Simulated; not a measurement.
# BRh3Dy, PBE: a self-consistent calculation at fixed positions

Program: an electronic-structure code (development build), plane waves with its own PAW datasets. The cell is strained, with displaced atoms. It was generated, and needn't be a real material.

## Input

Lengths are in Å, energies in eV and positions fractional. Keys for the starting density, mixing and convergence are left out.

```yaml
crystal:
  lattice:
    - [4.007605, 0.051054, -0.061814]
    - [0.051054, 4.043531, -0.01546]
    - [-0.061814, -0.01546, 4.142936]
  atoms:
    - { symbol: B, position: [0.487086, 0.500659, 0.500538] }
    - { symbol: Rh, position: [0.022575, 0.504168, 0.489054] }
    - { symbol: Rh, position: [0.524797, 0.983153, 0.492357] }
    - { symbol: Rh, position: [0.495329, 0.48381, 0.023842] }
    - { symbol: Dy, position: [0.989827, 0.013288, 0.006153] }
kpoints:
  mp_grid: { grid: [5, 5, 4], shift: [0.5, 0.0, 0.0] }
magnetization:
  spin_polarized: false
scf:
  occupations: { method: fermi_dirac }
  lower_state_search: "off"
hamiltonian:
  pseudopotentials: { kind: paw }
  xc: pbe
basis:
  ecutwfc: 420
```

## Result

- Free energy: -29968.5803 eV per cell, -5993.7161 eV per atom (its zero depends on the PAW datasets)
- Energy extrapolated to zero smearing: -29968.1419 eV per cell
- Valence electrons: 74
- k-points at the start of the run: 51
- Spin: not polarised

Electrons near each atom are the smooth valence density's integral over a sphere (radii in Å: B 1.15, Rh 1.40, Dy 1.40). The spheres may overlap, only waves up to 11 Å⁻¹ are summed, and the values aren't ionic charges.

| Atom | Electrons |
|---|---|
| B 1 | 3.92 |
| Rh 2 | 16.76 |
| Rh 3 | 16.70 |
| Rh 4 | 16.66 |
| Dy 5 | 18.17 |

Long-wave Fourier components of the smooth valence density, as its integral over the cell times exp(-iG·r), in electrons:

| h k l | d, Å | Re | Im |
|---|---|---|---|
| 0 0 1 | 4.141 | 0.02 | -4.12 |
| 0 1 0 | 4.043 | 0.11 | -0.85 |
| 1 0 0 | 4.005 | 0.17 | 0.58 |
| 1 0 -1 | 2.924 | 3.35 | -0.39 |
| 0 1 -1 | 2.903 | 3.52 | -4.78 |
| 0 1 1 | 2.883 | 3.24 | -2.16 |
| 1 1 0 | 2.882 | 3.27 | 3.48 |
| 1 0 1 | 2.837 | 3.20 | 1.34 |
| 1 -1 0 | 2.810 | 3.40 | 4.99 |
| 1 1 -1 | 2.396 | 34.5 | -0.34 |
| 1 -1 -1 | 2.343 | 33.5 | -1.63 |
| 1 1 1 | 2.336 | 34.1 | -1.69 |
| 1 -1 1 | 2.308 | 33.2 | -2.96 |
| 0 0 2 | 2.071 | 30.2 | -1.15 |

This state isn't known to be the ground state.
